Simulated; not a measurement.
# KScS2, a composed functional: a self-consistent calculation at fixed positions

Program: an electronic-structure code (development build), plane waves with its own PAW datasets. The cell is strained, with displaced atoms. It was generated, and needn't be a real material.

## Input

Lengths are in Å, energies in eV and positions fractional. Keys for the starting density, mixing and convergence are left out.

```yaml
crystal:
  lattice:
    - [3.832502, 0.01424, -0.002345]
    - [-1.903918, 3.309905, 0.000967]
    - [-0.012677, -2.211799, 7.286591]
  atoms:
    - { symbol: K, position: [0.016492, 0.027385, 0.022194] }
    - { symbol: Sc, position: [0.567692, 0.025116, 0.507885] }
    - { symbol: S, position: [0.268131, 0.518768, 0.691625] }
    - { symbol: S, position: [0.72775, 0.476081, 0.295581] }
kpoints:
  mp_grid: { grid: [3, 3, 2], shift: [0, 0, 0] }
magnetization:
  spin_polarized: false
scf:
  occupations: { method: fermi_dirac }
hamiltonian:
  pseudopotentials: { kind: paw }
  xc:
    exchange: pbe
    correlation: pbe
    exx: { coeff: 0.108, omega: 0.244 }
basis:
  ecutwfc: 420
```

## Result

The hybrid ran on the mesh above. Its free energy and density were then corrected to a 6×6×3 mesh, by adding the change that a PBE run showed between the two meshes.

- Free energy: -5485.5913 eV per cell, -1371.3978 eV per atom (its zero depends on the PAW datasets)
- Valence electrons: 32
- k-points at the start of the run: 10
- Spin: not polarised

Electrons near each atom are the smooth valence density's integral over a sphere (radii in Å: K 1.40, Sc 1.40, S 1.32). The spheres may overlap, only waves up to 11 Å⁻¹ are summed, and the values aren't ionic charges.

| Atom | Electrons |
|---|---|
| K 1 | 7.90 |
| Sc 2 | 9.49 |
| S 3 | 5.42 |
| S 4 | 5.41 |

Long-wave Fourier components of the smooth valence density, as its integral over the cell times exp(-iG·r), in electrons:

| h k l | d, Å | Re | Im |
|---|---|---|---|
| 0 0 1 | 7.286 | -5.29 | -0.78 |
| 0 0 2 | 3.643 | 7.11 | -2.78 |
| 1 0 0 | 3.291 | -1.44 | 2.21 |
| 0 1 -1 | 3.280 | 1.65 | 0.47 |
| 1 -1 0 | 3.271 | -1.04 | 2.14 |
| 1 0 -1 | 3.186 | 6.07 | -2.09 |
| 0 1 0 | 3.174 | 5.80 | -2.04 |
| 1 -1 1 | 3.165 | 5.93 | -2.64 |
| 1 0 1 | 2.842 | 14.8 | -3.60 |
| 0 1 -2 | 2.836 | 14.1 | -0.07 |
| 1 -1 -1 | 2.831 | 15.1 | -0.52 |
| 1 0 -2 | 2.650 | 2.04 | 2.40 |
| 0 1 1 | 2.642 | -0.42 | -0.14 |
| 1 -1 2 | 2.637 | 1.68 | 1.31 |

This state isn't known to be the ground state.
